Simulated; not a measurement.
# CsSbIr2Li2In4, r2SCAN: a self-consistent calculation at fixed positions

Program: an electronic-structure code (development build), plane waves with its own PAW datasets. The cell is a stack of two films. It was generated, and needn't be a real material.

## Input

Lengths are in Å, energies in eV and positions fractional. Keys for the starting density, mixing and convergence are left out.

```yaml
crystal:
  lattice:
    - [4.711111, -0.021041, -0.017165]
    - [-0.021041, 4.701969, -0.009267]
    - [-0.038446, -0.020756, 10.631166]
  atoms:
    - { symbol: Cs, position: [0.087671, 0.187664, 0.166789] }
    - { symbol: Sb, position: [0.563833, 0.714019, 0.169095] }
    - { symbol: Ir, position: [0.281637, 0.283548, 0.606956] }
    - { symbol: Ir, position: [0.792099, 0.771196, 0.890275] }
    - { symbol: Li, position: [0.792261, 0.749045, 0.599139] }
    - { symbol: Li, position: [0.273886, 0.291489, 0.879575] }
    - { symbol: In, position: [0.774079, 0.308365, 0.461263] }
    - { symbol: In, position: [0.317982, 0.731524, 0.748373] }
    - { symbol: In, position: [0.329243, 0.780976, 0.460856] }
    - { symbol: In, position: [0.807896, 0.273311, 0.745045] }
kpoints:
  mp_grid: { grid: [4, 4, 2], shift: [0.0, 0.0, 0.0] }
magnetization:
  spin_polarized: false
scf:
  occupations: { method: fermi_dirac }
  lower_state_search: "off"
hamiltonian:
  pseudopotentials: { kind: paw }
  xc: r2scan
basis:
  ecutwfc: 500
```

## Result

- Free energy: -58939.4295 eV per cell, -5893.9430 eV per atom (its zero depends on the PAW datasets)
- Energy extrapolated to zero smearing: -58939.3506 eV per cell
- Valence electrons: 116
- k-points at the start of the run: 20
- Spin: not polarised

Electrons near each atom are the smooth valence density's integral over a sphere (radii in Å: Cs 1.40, Sb 1.40, Ir 1.40, Li 1.40, In 1.40). The spheres may overlap, only waves up to 11 Å⁻¹ are summed, and the values aren't ionic charges.

| Atom | Electrons |
|---|---|
| Cs 1 | 6.76 |
| Sb 2 | 13.03 |
| Ir 3 | 16.04 |
| Ir 4 | 15.77 |
| Li 5 | 2.90 |
| Li 6 | 2.69 |
| In 7 | 11.47 |
| In 8 | 11.63 |
| In 9 | 11.45 |
| In 10 | 11.61 |

Long-wave Fourier components of the smooth valence density, as its integral over the cell times exp(-iG·r), in electrons:

| h k l | d, Å | Re | Im |
|---|---|---|---|
| 0 0 1 | 10.631 | -13.8 | 23.2 |
| 0 0 2 | 5.315 | -5.38 | -6.48 |
| 1 0 0 | 4.711 | -8.94 | 2.88 |
| 0 1 0 | 4.702 | -6.57 | 7.23 |
| 1 0 -1 | 4.319 | 2.25 | 9.82 |
| 0 1 -1 | 4.306 | -1.14 | 22.1 |
| 1 0 1 | 4.295 | 5.78 | 22.3 |
| 0 1 1 | 4.294 | 9.97 | 16.8 |
| 0 0 3 | 3.544 | -27.1 | -4.28 |
| 1 0 -2 | 3.538 | 18.1 | -8.17 |
| 0 1 -2 | 3.529 | 15.0 | -6.31 |
| 0 1 2 | 3.515 | -12.7 | 0.53 |
| 1 0 2 | 3.513 | -15.2 | 7.55 |
| 1 -1 0 | 3.343 | 3.24 | 15.1 |

This state isn't known to be the ground state.
